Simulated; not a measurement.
# SnPdSc, PBEsol: a self-consistent calculation at fixed positions

Program: an electronic-structure code (development build), plane waves with its own PAW datasets. The cell is a known structure type with other elements put in, then strained and with its atoms displaced. It was generated, and needn't be a real material.

## Input

Lengths are in Å, energies in eV and positions fractional. Keys for the starting density, mixing and convergence are left out.

```yaml
crystal:
  lattice:
    - [0.063781, 3.089779, 3.037797]
    - [3.098762, 0.017225, 3.084353]
    - [3.071107, 3.108681, 0.04488]
  atoms:
    - { symbol: Sn, position: [0.935156, 0.09022, 0.053631] }
    - { symbol: Pd, position: [0.724929, 0.74303, 0.742696] }
    - { symbol: Sc, position: [0.490539, 0.498164, 0.549951] }
kpoints:
  mp_grid: { grid: [5, 5, 5], shift: [0.0, 0.5, 0.5] }
magnetization:
  spin_polarized: false
scf:
  occupations: { method: fermi_dirac }
  lower_state_search: "off"
hamiltonian:
  pseudopotentials: { kind: paw }
  xc: pbesol
basis:
  ecutwfc: 420
```

## Result

- Free energy: -14969.0517 eV per cell, -4989.6839 eV per atom (its zero depends on the PAW datasets)
- Energy extrapolated to zero smearing: -14969.0187 eV per cell
- Valence electrons: 43
- k-points at the start of the run: 63
- Spin: not polarised

Electrons near each atom are the smooth valence density's integral over a sphere (radii in Å: Sn 1.40, Pd 1.40, Sc 1.40). The spheres may overlap, only waves up to 11 Å⁻¹ are summed, and the values aren't ionic charges.

| Atom | Electrons |
|---|---|
| Sn 1 | 12.71 |
| Pd 2 | 17.84 |
| Sc 3 | 9.82 |

Long-wave Fourier components of the smooth valence density, as its integral over the cell times exp(-iG·r), in electrons:

| h k l | d, Å | Re | Im |
|---|---|---|---|
| 1 1 1 | 3.583 | 4.50 | -15.5 |
| 0 1 0 | 3.556 | 0.07 | 7.97 |
| 0 0 1 | 3.512 | 1.30 | 12.1 |
| 1 0 0 | 3.484 | -0.67 | 16.0 |
| 1 0 1 | 3.091 | 2.94 | -3.45 |
| 0 1 1 | 3.052 | -0.52 | -9.49 |
| 1 1 0 | 3.038 | 2.98 | -3.21 |
| 1 2 1 | 2.186 | 15.2 | -3.73 |
| 1 1 2 | 2.184 | 15.7 | -4.32 |
| 0 1 -1 | 2.167 | 18.1 | 0.14 |
| 2 1 1 | 2.166 | 17.8 | 1.89 |
| 1 -1 0 | 2.159 | 15.8 | 5.86 |
| 1 0 -1 | 2.121 | 16.2 | 6.31 |
| 2 1 2 | 1.869 | -1.83 | 5.63 |

This state isn't known to be the ground state.
